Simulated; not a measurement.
# NiSn2, r2SCAN: a self-consistent calculation at fixed positions

Program: an electronic-structure code (development build), plane waves with its own PAW datasets. The cell is a known structure type with other elements put in, then strained and with its atoms displaced. It was generated, and needn't be a real material.

## Input

Lengths are in Å, energies in eV and positions fractional. Keys for the starting density, mixing and convergence are left out.

```yaml
crystal:
  lattice:
    - [-0.009081, 3.197141, 3.17716]
    - [3.107951, -0.003498, 3.171578]
    - [3.070139, 3.153746, 0.034314]
  atoms:
    - { symbol: Ni, position: [0.001914, 0.004193, 0.015694] }
    - { symbol: Sn, position: [0.233039, 0.25976, 0.255196] }
    - { symbol: Sn, position: [0.756973, 0.737865, 0.758767] }
kpoints:
  mp_grid: { grid: [5, 5, 5], shift: [0.5, 0.5, 0.5] }
magnetization:
  spin_polarized: false
scf:
  occupations: { method: fermi_dirac, width: 0.0104 }
  lower_state_search: "off"
hamiltonian:
  pseudopotentials: { kind: paw }
  xc: r2scan
basis:
  ecutwfc: 500
```

## Result

- Free energy: -17922.9121 eV per cell, -5974.3040 eV per atom (its zero depends on the PAW datasets)
- Energy extrapolated to zero smearing: -17922.9121 eV per cell
- Valence electrons: 46
- k-points at the start of the run: 63
- Spin: not polarised

Electrons near each atom are the smooth valence density's integral over a sphere (radii in Å: Ni 1.38, Sn 1.40). The spheres may overlap, only waves up to 11 Å⁻¹ are summed, and the values aren't ionic charges.

| Atom | Electrons |
|---|---|
| Ni 1 | 17.73 |
| Sn 2 | 12.27 |
| Sn 3 | 12.27 |

Long-wave Fourier components of the smooth valence density, as its integral over the cell times exp(-iG·r), in electrons:

| h k l | d, Å | Re | Im |
|---|---|---|---|
| 1 0 0 | 3.650 | 16.3 | -0.14 |
| 0 1 0 | 3.642 | 13.6 | -0.41 |
| 1 1 1 | 3.636 | 14.4 | -2.04 |
| 0 0 1 | 3.584 | 14.9 | -1.47 |
| 1 0 1 | 3.177 | -3.08 | -1.34 |
| 1 1 0 | 3.157 | -3.00 | -1.20 |
| 0 1 1 | 3.093 | -2.93 | -1.12 |
| 2 1 1 | 2.254 | 23.4 | -1.39 |
| 1 -1 0 | 2.233 | 23.3 | 0.45 |
| 0 1 -1 | 2.225 | 23.2 | 1.43 |
| 1 2 1 | 2.220 | 23.1 | -1.82 |
| 1 1 2 | 2.200 | 22.7 | -3.21 |
| 1 0 -1 | 2.199 | 22.9 | 1.86 |
| 2 0 1 | 1.923 | 8.40 | -1.28 |

This state isn't known to be the ground state.
